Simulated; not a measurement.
# Tl2Rb2I6, revPBE: a self-consistent calculation at fixed positions

Program: an electronic-structure code (development build), plane waves with its own PAW datasets. The cell is a known structure type with other elements put in, at an estimated volume. It was generated, and needn't be a real material.

## Input

Lengths are in Å, energies in eV and positions fractional. Keys for the starting density, mixing and convergence are left out.

```yaml
crystal:
  lattice:
    - [3.397588, 3.996474, 5.94726]
    - [3.397588, -3.996474, 5.94726]
    - [8.792042, 0.0, 0.0]
  atoms:
    - { symbol: Tl, position: [0.0, 0.0, 0.0] }
    - { symbol: Tl, position: [0.5, 0.5, 0.5] }
    - { symbol: Rb, position: [0.7328, 0.7328, 0.7643] }
    - { symbol: Rb, position: [0.2672, 0.2672, 0.2357] }
    - { symbol: I, position: [0.27012, 0.80132, 0.18228] }
    - { symbol: I, position: [0.19868, 0.72988, 0.81772] }
    - { symbol: I, position: [0.72988, 0.19868, 0.81772] }
    - { symbol: I, position: [0.80132, 0.27012, 0.18228] }
    - { symbol: I, position: [0.71716, 0.71716, 0.35074] }
    - { symbol: I, position: [0.28284, 0.28284, 0.64926] }
kpoints:
  mp_grid: { grid: [3, 3, 3], shift: [0.0, 0.0, 0.0] }
magnetization:
  spin_polarized: false
scf:
  occupations: { method: fermi_dirac, width: 0.0851 }
  lower_state_search: "off"
hamiltonian:
  pseudopotentials: { kind: paw }
  xc: revpbe
basis:
  ecutwfc: 420
```

## Result

- Free energy: -74574.7374 eV per cell, -7457.4737 eV per atom (its zero depends on the PAW datasets)
- Energy extrapolated to zero smearing: -74574.7008 eV per cell
- Valence electrons: 146
- k-points at the start of the run: 10
- Spin: not polarised

Electrons near each atom are the smooth valence density's integral over a sphere (radii in Å: Tl 1.40, Rb 1.40, I 1.40). The spheres may overlap, only waves up to 11 Å⁻¹ are summed, and the values aren't ionic charges.

| Atom | Electrons |
|---|---|
| Tl 1 | 11.50 |
| Tl 2 | 11.41 |
| Rb 3 | 7.44 |
| Rb 4 | 7.44 |
| I 5 | 15.19 |
| I 6 | 15.19 |
| I 7 | 15.19 |
| I 8 | 15.19 |
| I 9 | 15.20 |
| I 10 | 15.20 |

Long-wave Fourier components of the smooth valence density, as its integral over the cell times exp(-iG·r), in electrons:

| h k l | d, Å | Re | Im |
|---|---|---|---|
| 0 0 1 | 7.634 | 8.67 | 0.00 |
| 0 1 0 | 6.634 | -2.04 | 0.00 |
| 1 0 0 | 6.634 | -2.04 | 0.00 |
| 1 1 1 | 6.512 | 7.01 | 0.00 |
| 1 1 0 | 5.947 | 33.8 | 0.00 |
| 0 1 1 | 5.877 | 35.2 | 0.00 |
| 1 0 1 | 5.877 | 35.2 | 0.00 |
| 0 1 -1 | 4.437 | 16.0 | 0.00 |
| 1 0 -1 | 4.437 | 16.0 | 0.00 |
| 1 1 2 | 4.335 | -0.66 | 0.00 |
| 1 -1 0 | 3.997 | 4.67 | 0.00 |
| 1 2 1 | 3.964 | 2.12 | 0.00 |
| 2 1 1 | 3.964 | 2.12 | 0.00 |
| 1 1 -1 | 3.855 | 55.3 | 0.00 |

This state isn't known to be the ground state.
